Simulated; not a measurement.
# Ho6P2O6, BLYP: a self-consistent calculation at fixed positions

Program: an electronic-structure code (development build), plane waves with its own PAW datasets. The cell is a known structure type with other elements put in, then strained and with its atoms displaced. It was generated, and needn't be a real material.

## Input

Lengths are in Å, energies in eV and positions fractional. Keys for the starting density, mixing and convergence are left out.

```yaml
crystal:
  lattice:
    - [-0.04394, 3.743843, -0.000987]
    - [6.223086, -1.946734, 0.030813]
    - [-1.009326, 1.885913, -10.16614]
  atoms:
    - { symbol: Ho, position: [0.090538, 0.790986, 0.556976] }
    - { symbol: Ho, position: [0.883094, 0.19555, 0.440845] }
    - { symbol: Ho, position: [0.349265, 0.897824, 0.208285] }
    - { symbol: Ho, position: [0.665108, 0.112891, 0.798777] }
    - { symbol: Ho, position: [0.86225, 0.643473, 0.899905] }
    - { symbol: Ho, position: [0.11737, 0.348116, 0.095171] }
    - { symbol: P, position: [0.385797, 0.445888, 0.674977] }
    - { symbol: P, position: [0.642582, 0.555342, 0.332287] }
    - { symbol: O, position: [0.304036, 0.040471, 0.401358] }
    - { symbol: O, position: [0.691654, 0.984319, 0.593952] }
    - { symbol: O, position: [0.315142, 0.674016, 0.016534] }
    - { symbol: O, position: [0.672398, 0.305589, 0.982332] }
    - { symbol: O, position: [0.945409, 0.058013, 0.206979] }
    - { symbol: O, position: [0.04869, 0.924951, 0.810501] }
kpoints:
  mp_grid: { grid: [5, 3, 2], shift: [0.5, 0.5, 0.5] }
magnetization:
  spin_polarized: false
scf:
  occupations: { method: gaussian, width: 0.1372 }
  lower_state_search: "off"
hamiltonian:
  pseudopotentials: { kind: paw }
  xc: blyp
basis:
  ecutwfc: 420
```

## Result

- Free energy: -72991.9224 eV per cell, -5213.7087 eV per atom (its zero depends on the PAW datasets)
- Energy extrapolated to zero smearing: -72991.4091 eV per cell
- Valence electrons: 172
- k-points at the start of the run: 15
- Spin: not polarised

Electrons near each atom are the smooth valence density's integral over a sphere (radii in Å: Ho 1.40, P 1.39, O 0.95). The spheres may overlap, only waves up to 11 Å⁻¹ are summed, and the values aren't ionic charges.

| Atom | Electrons |
|---|---|
| Ho 1 | 19.01 |
| Ho 2 | 19.22 |
| Ho 3 | 19.32 |
| Ho 4 | 19.24 |
| Ho 5 | 19.24 |
| Ho 6 | 19.17 |
| P 7 | 4.32 |
| P 8 | 4.30 |
| O 9 | 5.83 |
| O 10 | 5.79 |
| O 11 | 5.74 |
| O 12 | 5.78 |
| O 13 | 5.78 |
| O 14 | 5.76 |

Long-wave Fourier components of the smooth valence density, as its integral over the cell times exp(-iG·r), in electrons:

| h k l | d, Å | Re | Im |
|---|---|---|---|
| 0 0 1 | 10.161 | 7.88 | -0.20 |
| 0 1 0 | 6.168 | 26.9 | -1.66 |
| 0 1 -1 | 5.527 | -17.3 | 1.50 |
| 0 0 2 | 5.080 | 10.2 | 3.39 |
| 0 1 1 | 5.050 | -35.2 | -3.77 |
| 0 1 -2 | 4.133 | -32.2 | -1.98 |
| 0 1 2 | 3.740 | -18.4 | 0.66 |
| 1 -1 1 | 3.569 | 18.5 | 1.98 |
| 1 -1 0 | 3.532 | -30.5 | -0.55 |
| 1 0 0 | 3.522 | 26.4 | 4.33 |
| 1 0 1 | 3.488 | -36.4 | -0.21 |
| 0 0 3 | 3.387 | -35.0 | 2.04 |
| 1 -1 2 | 3.223 | 22.3 | 0.90 |
| 1 0 -1 | 3.188 | 22.5 | -1.14 |

This state isn't known to be the ground state.
